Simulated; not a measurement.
# Se4Na4K4, a composed functional: a self-consistent calculation at fixed positions

Program: an electronic-structure code (development build), plane waves with its own PAW datasets. The cell is a slab in vacuum. It was generated, and needn't be a real material.

## Input

Lengths are in Å, energies in eV and positions fractional. Keys for the starting density, mixing and convergence are left out.

```yaml
crystal:
  lattice:
    - [4.762389, 0.0, 0.0]
    - [-0.103249, 8.831831, 0.0]
    - [0.0, 0.0, 24.53397194]
  atoms:
    - { symbol: Se, position: [0.255499, 0.368224, 0.34645837] }
    - { symbol: Se, position: [0.764987, 0.890966, 0.35797985] }
    - { symbol: Se, position: [0.317258, 0.110916, 0.49370273] }
    - { symbol: Se, position: [0.820625, 0.632285, 0.52553679] }
    - { symbol: Na, position: [0.254777, 0.132934, 0.37162617] }
    - { symbol: Na, position: [0.739013, 0.544955, 0.65354163] }
    - { symbol: Na, position: [0.265784, 0.445889, 0.55556769] }
    - { symbol: Na, position: [0.743173, 0.942239, 0.48631741] }
    - { symbol: K, position: [0.275286, 0.73506, 0.42397939] }
    - { symbol: K, position: [0.754659, 0.175886, 0.60419237] }
    - { symbol: K, position: [0.31094, 0.824697, 0.59021648] }
    - { symbol: K, position: [0.806659, 0.339262, 0.44446779] }
kpoints:
  mp_grid: { grid: [4, 2, 1], shift: [0.0, 0.0, 0.0] }
magnetization:
  spin_polarized: false
scf:
  occupations: { method: methfessel_paxton, width: 0.1832 }
  lower_state_search: "off"
hamiltonian:
  pseudopotentials: { kind: paw }
  xc: { exchange: { b88: 0.37, pbe: 0.63 }, correlation: lda }
efield:
  axis: 3
  dipole_correction: true
basis:
  ecutwfc: 420
```

## Result

- Free energy: -34287.2397 eV per cell, -2857.2700 eV per atom (its zero depends on the PAW datasets)
- Energy extrapolated to zero smearing: -34287.2318 eV per cell
- Valence electrons: 136
- k-points at the start of the run: 6
- Spin: not polarised

Electrons near each atom are the smooth valence density's integral over a sphere (radii in Å: Se 1.40, Na 1.40, K 1.40). The spheres may overlap, only waves up to 11 Å⁻¹ are summed, and the values aren't ionic charges.

| Atom | Electrons |
|---|---|
| Se 1 | 14.89 |
| Se 2 | 14.81 |
| Se 3 | 15.06 |
| Se 4 | 15.05 |
| Na 5 | 8.60 |
| Na 6 | 8.23 |
| Na 7 | 8.25 |
| Na 8 | 8.38 |
| K 9 | 7.86 |
| K 10 | 7.82 |
| K 11 | 7.84 |
| K 12 | 7.86 |

Long-wave Fourier components of the smooth valence density, as the integral over the cell of the density times exp(-iG·r), in electrons:

| h k l | d, Å | Re | Im |
|---|---|---|---|
| 0 0 1 | 24.534 | -110 | -17.5 |
| 0 0 2 | 12.267 | 50.7 | 19.2 |
| 0 1 0 | 8.832 | 2.47 | -2.65 |
| 0 1 1 | 8.310 | -11.2 | -10.5 |
| 0 1 -1 | 8.310 | 3.27 | 11.7 |
| 0 0 3 | 8.178 | 0.68 | -3.12 |
| 0 1 2 | 7.167 | 14.9 | 19.2 |
| 0 1 -2 | 7.167 | -2.69 | -12.0 |
| 0 0 4 | 6.133 | -15.4 | -17.7 |
| 0 1 3 | 6.001 | -9.91 | -17.7 |
| 0 1 -3 | 6.001 | -0.59 | 6.31 |
| 0 1 4 | 5.038 | 1.51 | 8.49 |
| 0 1 -4 | 5.038 | 1.22 | -1.65 |
| 0 0 5 | 4.907 | -3.41 | 26.7 |

This state isn't known to be the ground state.
